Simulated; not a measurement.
# Na4Cl8Ag2, PBEsol: a self-consistent calculation at fixed positions

Program: an electronic-structure code (development build), plane waves with its own PAW datasets. The cell is a known structure type with other elements put in, at an estimated volume, with no exact symmetry. It was generated, and needn't be a real material.

## Input

Lengths are in Å, energies in eV and positions fractional. Keys for the starting density, mixing and convergence are left out.

```yaml
crystal:
  lattice:
    - [4.15890259, 0.01661638, 0.04012321]
    - [0.0488739, 11.63026296, 0.0491466]
    - [-0.24518255, 0.0282299, 7.13351092]
  atoms:
    - { symbol: Na, position: [0.517554, 0.171118, 0.39697] }
    - { symbol: Na, position: [0.475134, 0.681538, 0.121487] }
    - { symbol: Na, position: [0.496789, 0.826528, 0.602977] }
    - { symbol: Na, position: [0.533273, 0.30826, 0.897837] }
    - { symbol: Cl, position: [0.023737, 0.18856, 0.125241] }
    - { symbol: Cl, position: [0.961297, 0.686646, 0.382921] }
    - { symbol: Cl, position: [0.971469, 0.799604, 0.869091] }
    - { symbol: Cl, position: [0.969433, 0.312637, 0.597691] }
    - { symbol: Ag, position: [0.018659, 0.998851, 0.986512] }
    - { symbol: Ag, position: [0.012297, 0.503261, 0.493976] }
    - { symbol: Cl, position: [0.471698, 0.952442, 0.252842] }
    - { symbol: Cl, position: [0.589414, 0.433978, 0.250737] }
    - { symbol: Cl, position: [0.548403, 0.050966, 0.768083] }
    - { symbol: Cl, position: [0.452671, 0.538636, 0.74435] }
kpoints:
  mp_grid: { grid: [4, 2, 3], shift: [0.5, 0.5, 0.0] }
magnetization:
  spin_polarized: false
scf:
  occupations: { method: fermi_dirac, width: 0.0904 }
  lower_state_search: "off"
hamiltonian:
  pseudopotentials: { kind: paw }
  xc: pbesol
basis:
  ecutwfc: 420
```

## Result

- Free energy: -29450.2297 eV per cell, -2103.5878 eV per atom (its zero depends on the PAW datasets)
- Energy extrapolated to zero smearing: -29450.1213 eV per cell
- Valence electrons: 130
- k-points at the start of the run: 12
- Spin: not polarised

Electrons near each atom are the smooth valence density's integral over a sphere (radii in Å: Na 1.40, Cl 1.28, Ag 1.40). The spheres may overlap, only waves up to 11 Å⁻¹ are summed, and the values aren't ionic charges.

| Atom | Electrons |
|---|---|
| Na 1 | 8.21 |
| Na 2 | 8.17 |
| Na 3 | 8.19 |
| Na 4 | 8.18 |
| Cl 5 | 6.20 |
| Cl 6 | 6.26 |
| Cl 7 | 6.19 |
| Cl 8 | 6.22 |
| Ag 9 | 17.93 |
| Ag 10 | 18.07 |
| Cl 11 | 6.15 |
| Cl 12 | 6.14 |
| Cl 13 | 6.17 |
| Cl 14 | 6.14 |

Long-wave Fourier components of the smooth valence density, as its integral over the cell times exp(-iG·r), in electrons:

| h k l | d, Å | Re | Im |
|---|---|---|---|
| 0 1 0 | 11.630 | 0.97 | -0.73 |
| 0 0 1 | 7.135 | -1.33 | -0.45 |
| 0 1 1 | 6.104 | 29.7 | 1.24 |
| 0 1 -1 | 6.060 | 30.6 | -3.02 |
| 0 2 0 | 5.815 | 15.0 | -0.57 |
| 0 2 1 | 4.526 | -12.6 | 1.21 |
| 0 2 -1 | 4.489 | 10.7 | -1.65 |
| 1 0 0 | 4.158 | 1.44 | 2.22 |
| 1 1 0 | 3.926 | 1.34 | -0.48 |
| 1 -1 0 | 3.905 | -6.04 | -2.60 |
| 0 3 0 | 3.877 | 0.27 | -0.12 |
| 1 0 -1 | 3.632 | 0.01 | -2.60 |
| 0 0 2 | 3.568 | 18.1 | 4.25 |
| 1 0 1 | 3.554 | -0.50 | -1.12 |

This state isn't known to be the ground state.
